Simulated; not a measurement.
# O2NaTl, PBE: a self-consistent calculation at fixed positions

Program: an electronic-structure code (development build), plane waves with its own PAW datasets. The cell matches entry 1538285 of the Crystallography Open Database, at 1.049 times its volume per atom.

## Input

Lengths are in Å, energies in eV and positions fractional. Keys for the starting density, mixing and convergence are left out.

```yaml
crystal:
  lattice:
    - [1.701934, 2.947831, 0.0]
    - [-1.701934, 2.947831, 0.0]
    - [0.0, -1.965221, 5.58844]
  atoms:
    - { symbol: O, position: [0.25, 0.25, 0.75] }
    - { symbol: O, position: [0.75, 0.75, 0.25] }
    - { symbol: Na, position: [0.5, 0.5, 0.5] }
    - { symbol: Tl, position: [0.0, 0.0, 0.0] }
kpoints:
  mp_grid: { grid: [6, 6, 3], shift: [0.5, 0.5, 0.0] }
magnetization:
  spin_polarized: false
scf:
  occupations: { method: fermi_dirac, width: 0.0381 }
  lower_state_search: "off"
hamiltonian:
  pseudopotentials: { kind: paw }
  xc: pbe
basis:
  ecutwfc: 420
```

## Result

- Free energy: -14064.5111 eV per cell, -3516.1278 eV per atom (its zero depends on the PAW datasets)
- Energy extrapolated to zero smearing: -14064.5111 eV per cell
- Valence electrons: 34
- k-points at the start of the run: 33
- Spin: not polarised

Electrons near each atom are the smooth valence density's integral over a sphere (radii in Å: O 0.95, Na 1.40, Tl 1.40). The spheres may overlap, only waves up to 11 Å⁻¹ are summed, and the values aren't ionic charges.

| Atom | Electrons |
|---|---|
| O 1 | 5.52 |
| O 2 | 5.52 |
| Na 3 | 8.42 |
| Tl 4 | 11.16 |

Long-wave Fourier components of the smooth valence density, as its integral over the cell times exp(-iG·r), in electrons:

| h k l | d, Å | Re | Im |
|---|---|---|---|
| 0 0 1 | 5.588 | 2.42 | 0.00 |
| 0 1 0 | 2.903 | 0.07 | 0.00 |
| 1 1 -1 | 2.903 | 0.07 | 0.00 |
| 1 0 0 | 2.903 | 0.07 | 0.00 |
| 0 0 2 | 2.794 | 4.33 | 0.00 |
| 0 1 -1 | 2.781 | 4.30 | 0.00 |
| 1 1 0 | 2.781 | 4.30 | 0.00 |
| 1 0 -1 | 2.781 | 4.30 | 0.00 |
| 0 1 1 | 2.411 | 18.8 | 0.00 |
| 1 0 1 | 2.411 | 18.8 | 0.00 |
| 1 1 -2 | 2.411 | 18.8 | 0.00 |
| 1 1 1 | 2.214 | -1.07 | 0.00 |
| 0 1 -2 | 2.214 | -1.07 | 0.00 |
| 1 0 -2 | 2.214 | -1.07 | 0.00 |

This state isn't known to be the ground state.
